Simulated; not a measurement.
# Ir2Rb4, a composed functional: a self-consistent calculation at fixed positions

Program: an electronic-structure code (development build), plane waves with its own PAW datasets. The cell is a known structure type with other elements put in, at an estimated volume. It was generated, and needn't be a real material.

## Input

Lengths are in Å, energies in eV and positions fractional. Keys for the starting density, mixing and convergence are left out.

```yaml
crystal:
  lattice:
    - [6.75608052, 0.0, 0.0]
    - [0.0, 6.75608052, 0.0]
    - [0.0, 0.0, 4.73679959]
  atoms:
    - { symbol: Ir, position: [0.0, 0.0, 0.0] }
    - { symbol: Ir, position: [0.5, 0.5, 0.5] }
    - { symbol: Rb, position: [0.3077, 0.3077, 0.0] }
    - { symbol: Rb, position: [0.1923, 0.8077, 0.5] }
    - { symbol: Rb, position: [0.6923, 0.6923, 0.0] }
    - { symbol: Rb, position: [0.8077, 0.1923, 0.5] }
kpoints:
  mp_grid: { grid: [3, 3, 4], shift: [0.5, 0.5, 0.5] }
magnetization:
  spin_polarized: false
scf:
  occupations: { method: gaussian, width: 0.0817 }
  lower_state_search: "off"
hamiltonian:
  pseudopotentials: { kind: paw }
  xc:
    exchange: { pbe: { weight: 1.0, kappa: 0.576, mu: 0.2585 } }
    correlation: { pbe: { weight: 1.0, beta: 0.0349 } }
basis:
  ecutwfc: 420
```

## Result

- Free energy: -37184.8879 eV per cell, -6197.4813 eV per atom (its zero depends on the PAW datasets)
- Energy extrapolated to zero smearing: -37184.8514 eV per cell
- Valence electrons: 70
- k-points at the start of the run: 6
- Spin: not polarised

Electrons near each atom are the smooth valence density's integral over a sphere (radii in Å: Ir 1.40, Rb 1.40). The spheres may overlap, only waves up to 11 Å⁻¹ are summed, and the values aren't ionic charges.

| Atom | Electrons |
|---|---|
| Ir 1 | 15.87 |
| Ir 2 | 15.87 |
| Rb 3 | 7.56 |
| Rb 4 | 7.56 |
| Rb 5 | 7.56 |
| Rb 6 | 7.56 |

Long-wave Fourier components of the smooth valence density, as its integral over the cell times exp(-iG·r), in electrons:

| h k l | d, Å | Re | Im |
|---|---|---|---|
| 1 1 0 | 4.777 | 31.1 | 0.00 |
| 1 -1 0 | 4.777 | 31.1 | 0.00 |
| 0 1 1 | 3.878 | 17.1 | 0.00 |
| 0 1 -1 | 3.878 | 17.1 | 0.00 |
| 1 0 1 | 3.878 | 17.1 | 0.00 |
| 1 0 -1 | 3.878 | 17.1 | 0.00 |
| 0 2 0 | 3.378 | 7.88 | 0.00 |
| 2 0 0 | 3.378 | 7.88 | 0.00 |
| 1 1 1 | 3.364 | -16.6 | 0.00 |
| 1 1 -1 | 3.364 | -16.6 | 0.00 |
| 1 -1 1 | 3.364 | 16.6 | 0.00 |
| 1 -1 -1 | 3.364 | 16.6 | 0.00 |
| 1 2 0 | 3.021 | 10.5 | 0.00 |
| 1 -2 0 | 3.021 | -10.5 | 0.00 |

This state isn't known to be the ground state.
